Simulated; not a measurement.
# Be2Li2P2Ba2Mg2As2F2, PBE: a self-consistent calculation at fixed positions

Program: an electronic-structure code (development build), plane waves with its own PAW datasets. The cell is a stack of two films. It was generated, and needn't be a real material.

## Input

Lengths are in Å, energies in eV and positions fractional. Keys for the starting density, mixing and convergence are left out.

```yaml
crystal:
  lattice:
    - [3.946415, -0.006492, 0.004752]
    - [0.008488, -5.150478, 0.001683]
    - [0.016509, -0.004474, 13.692982]
  atoms:
    - { symbol: Be, position: [0.268919, 0.53097, 0.083465] }
    - { symbol: Be, position: [0.742924, 0.572282, 0.223566] }
    - { symbol: Li, position: [0.768042, 0.168269, 0.072445] }
    - { symbol: Li, position: [0.225824, 0.866518, 0.218977] }
    - { symbol: P, position: [0.774348, 0.725511, 0.073019] }
    - { symbol: P, position: [0.291348, 0.310218, 0.227718] }
    - { symbol: Ba, position: [0.585131, 0.502203, 0.678753] }
    - { symbol: Ba, position: [0.144647, 0.012652, 0.902048] }
    - { symbol: Mg, position: [0.12932, 0.504922, 0.476404] }
    - { symbol: Mg, position: [0.646645, 0.040078, 0.481688] }
    - { symbol: As, position: [0.151027, 0.004299, 0.586031] }
    - { symbol: As, position: [0.598568, 0.457044, 0.391007] }
    - { symbol: F, position: [0.135313, 0.485031, 0.785817] }
    - { symbol: F, position: [0.665571, 0.987207, 0.797649] }
kpoints:
  mp_grid: { grid: [5, 4, 2], shift: [0.0, 0.0, 0.0] }
magnetization:
  spin_polarized: false
scf:
  occupations: { method: fermi_dirac, width: 0.0697 }
  lower_state_search: "off"
hamiltonian:
  pseudopotentials: { kind: paw }
  xc: pbe
basis:
  ecutwfc: 420
```

## Result

- Free energy: -29189.4536 eV per cell, -2084.9610 eV per atom (its zero depends on the PAW datasets)
- Energy extrapolated to zero smearing: -29189.4422 eV per cell
- Valence electrons: 104
- k-points at the start of the run: 22
- Spin: not polarised

Electrons near each atom are the smooth valence density's integral over a sphere (radii in Å: Be 1.31, Li 1.40, P 1.39, Ba 1.40, Mg 1.40, As 1.40, F 0.96). The spheres may overlap, only waves up to 11 Å⁻¹ are summed, and the values aren't ionic charges.

| Atom | Electrons |
|---|---|
| Be 1 | 1.94 |
| Be 2 | 1.88 |
| Li 3 | 2.85 |
| Li 4 | 2.80 |
| P 5 | 4.66 |
| P 6 | 4.48 |
| Ba 7 | 7.43 |
| Ba 8 | 7.41 |
| Mg 9 | 9.36 |
| Mg 10 | 9.21 |
| As 11 | 14.21 |
| As 12 | 14.36 |
| F 13 | 6.72 |
| F 14 | 6.71 |

Long-wave Fourier components of the smooth valence density, as its integral over the cell times exp(-iG·r), in electrons:

| h k l | d, Å | Re | Im |
|---|---|---|---|
| 0 0 1 | 13.693 | -26.1 | 9.17 |
| 0 0 2 | 6.846 | 9.99 | 4.42 |
| 0 1 0 | 5.151 | -1.24 | -5.58 |
| 0 1 1 | 4.822 | 4.29 | 19.4 |
| 0 1 -1 | 4.820 | 8.70 | -7.92 |
| 0 0 3 | 4.564 | -15.7 | -10.4 |
| 0 1 2 | 4.117 | 13.9 | -13.2 |
| 0 1 -2 | 4.115 | 4.68 | 11.2 |
| 1 0 0 | 3.946 | -2.21 | -2.90 |
| 1 0 1 | 3.795 | 11.9 | 9.74 |
| 1 0 -1 | 3.790 | -0.69 | -6.78 |
| 0 0 4 | 3.423 | 0.80 | -2.28 |
| 1 0 2 | 3.423 | -3.85 | -8.34 |
| 0 1 3 | 3.417 | -12.1 | 27.5 |

This state isn't known to be the ground state.
